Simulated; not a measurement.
# Ca2S2O8, PBE: a self-consistent calculation at fixed positions

Program: an electronic-structure code (development build), plane waves with its own PAW datasets. The cell is strained, with displaced atoms. It was generated, and needn't be a real material.

## Input

Lengths are in Å, energies in eV and positions fractional. Keys for the starting density, mixing and convergence are left out.

```yaml
crystal:
  lattice:
    - [-6.969204, 0.007227, 0.052472]
    - [-0.019815, -3.53316, 3.15834]
    - [-0.027044, 3.510539, 3.133002]
  atoms:
    - { symbol: Ca, position: [0.261924, 0.343999, 0.339039] }
    - { symbol: Ca, position: [0.74662, 0.645846, 0.63896] }
    - { symbol: S, position: [0.745002, 0.168903, 0.157183] }
    - { symbol: S, position: [0.254897, 0.839388, 0.841044] }
    - { symbol: O, position: [0.764366, 0.834871, 0.165342] }
    - { symbol: O, position: [0.745493, 0.18563, 0.822229] }
    - { symbol: O, position: [0.252126, 0.161911, 0.792602] }
    - { symbol: O, position: [0.234044, 0.823461, 0.14765] }
    - { symbol: O, position: [0.917646, 0.300252, 0.290628] }
    - { symbol: O, position: [0.578392, 0.283468, 0.305254] }
    - { symbol: O, position: [0.417565, 0.700882, 0.726338] }
    - { symbol: O, position: [0.083186, 0.681894, 0.671596] }
kpoints:
  mp_grid: { grid: [3, 4, 4], shift: [0.5, 0.0, 0.5] }
magnetization:
  spin_polarized: false
scf:
  occupations: { method: fermi_dirac }
  lower_state_search: "off"
hamiltonian:
  pseudopotentials: { kind: paw }
  xc: pbe
basis:
  ecutwfc: 420
```

## Result

- Free energy: -9982.3778 eV per cell, -831.8648 eV per atom (its zero depends on the PAW datasets)
- Energy extrapolated to zero smearing: -9982.3778 eV per cell
- Valence electrons: 80
- k-points at the start of the run: 24
- Spin: not polarised

Electrons near each atom are the smooth valence density's integral over a sphere (radii in Å: Ca 1.40, S 1.32, O 0.95). The spheres may overlap, only waves up to 11 Å⁻¹ are summed, and the values aren't ionic charges.

| Atom | Electrons |
|---|---|
| Ca 1 | 8.47 |
| Ca 2 | 8.46 |
| S 3 | 9.55 |
| S 4 | 9.95 |
| O 5 | 5.80 |
| O 6 | 5.80 |
| O 7 | 5.83 |
| O 8 | 5.97 |
| O 9 | 5.96 |
| O 10 | 6.06 |
| O 11 | 6.12 |
| O 12 | 5.83 |

Long-wave Fourier components of the smooth valence density, as the integral over the cell of the density times exp(-iG·r), in electrons:

| h k l | d, Å | Re | Im |
|---|---|---|---|
| 1 0 0 | 6.969 | -0.23 | -0.11 |
| 0 1 0 | 4.709 | -1.27 | -0.76 |
| 0 0 1 | 4.675 | -1.28 | 0.41 |
| 1 1 0 | 3.919 | 4.27 | 1.05 |
| 1 0 1 | 3.905 | 4.32 | -1.40 |
| 1 -1 0 | 3.884 | -4.86 | -1.68 |
| 1 0 -1 | 3.860 | -4.96 | 1.08 |
| 0 1 -1 | 3.522 | 26.6 | 1.57 |
| 2 0 0 | 3.484 | -27.2 | 0.52 |
| 1 -1 1 | 3.146 | -1.52 | 0.60 |
| 0 1 1 | 3.145 | -2.22 | 0.77 |
| 1 1 -1 | 3.140 | -0.50 | -0.91 |
| 1 1 1 | 2.883 | 13.3 | -0.64 |
| 1 -1 -1 | 2.851 | -9.01 | 2.44 |

This state isn't known to be the ground state.
